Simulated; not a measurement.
# Pt4Al4Ca4Be, r2SCAN: a self-consistent calculation at fixed positions

Program: an electronic-structure code (development build), plane waves with its own PAW datasets. The cell is a crystal's, with a point defect. It was generated, and needn't be a real material.

## Input

Lengths are in Å, energies in eV and positions fractional. Keys for the starting density, mixing and convergence are left out.

```yaml
crystal:
  lattice:
    - [7.336042, 0.052129, -0.010012]
    - [0.031208, 4.407536, 0.024]
    - [-0.010845, 0.043424, 7.878275]
  atoms:
    - { symbol: Pt, position: [0.794223, 0.260799, 0.40499] }
    - { symbol: Pt, position: [0.716304, 0.744951, 0.901454] }
    - { symbol: Pt, position: [0.261328, 0.279278, 0.140208] }
    - { symbol: Pt, position: [0.213956, 0.717958, 0.615551] }
    - { symbol: Al, position: [0.164743, 0.258809, 0.430815] }
    - { symbol: Al, position: [0.348991, 0.724249, 0.942711] }
    - { symbol: Al, position: [0.648636, 0.322276, 0.074358] }
    - { symbol: Al, position: [0.884274, 0.730416, 0.545165] }
    - { symbol: Ca, position: [0.471557, 0.77819, 0.307862] }
    - { symbol: Ca, position: [0.017551, 0.295384, 0.840971] }
    - { symbol: Ca, position: [0.982616, 0.726262, 0.188673] }
    - { symbol: Ca, position: [0.531175, 0.199238, 0.68808] }
    - { symbol: Be, position: [0.623057, 0.813275, 0.556395] }
kpoints:
  mp_grid: { grid: [3, 4, 3], shift: [0.0, 0.0, 0.5] }
magnetization:
  spin_polarized: false
scf:
  occupations: { method: cold, width: 0.013 }
  lower_state_search: "off"
hamiltonian:
  pseudopotentials: { kind: paw }
  xc: r2scan
basis:
  ecutwfc: 500
```

## Result

- Free energy: -59695.6981 eV per cell, -4591.9768 eV per atom (its zero depends on the PAW datasets)
- Energy extrapolated to zero smearing: -59695.6982 eV per cell
- Valence electrons: 126
- k-points at the start of the run: 19
- Spin: not polarised

Electrons near each atom are the smooth valence density's integral over a sphere (radii in Å: Pt 1.40, Al 1.40, Ca 1.40, Be 1.31). The spheres may overlap, only waves up to 11 Å⁻¹ are summed, and the values aren't ionic charges.

| Atom | Electrons |
|---|---|
| Pt 1 | 17.07 |
| Pt 2 | 17.08 |
| Pt 3 | 17.14 |
| Pt 4 | 17.06 |
| Al 5 | 2.25 |
| Al 6 | 2.02 |
| Al 7 | 2.15 |
| Al 8 | 2.52 |
| Ca 9 | 8.61 |
| Ca 10 | 8.47 |
| Ca 11 | 8.55 |
| Ca 12 | 8.65 |
| Be 13 | 2.22 |

Long-wave Fourier components of the smooth valence density, as its integral over the cell times exp(-iG·r), in electrons:

| h k l | d, Å | Re | Im |
|---|---|---|---|
| 0 0 1 | 7.878 | -2.20 | -2.34 |
| 1 0 0 | 7.335 | 2.78 | 0.32 |
| 1 0 -1 | 5.376 | 4.20 | 2.43 |
| 1 0 1 | 5.361 | -3.15 | -1.49 |
| 0 1 0 | 4.407 | -7.14 | 1.74 |
| 0 0 2 | 3.939 | -5.40 | -0.78 |
| 0 1 1 | 3.864 | -14.5 | 2.82 |
| 0 1 -1 | 3.828 | 9.26 | 1.15 |
| 1 1 0 | 3.802 | -6.96 | 0.96 |
| 1 -1 0 | 3.754 | -6.36 | 6.94 |
| 2 0 0 | 3.668 | -22.9 | -3.40 |
| 1 0 -2 | 3.474 | 43.9 | 8.65 |
| 1 0 2 | 3.466 | -39.0 | 10.2 |
| 1 1 1 | 3.435 | -36.0 | -0.22 |

This state isn't known to be the ground state.
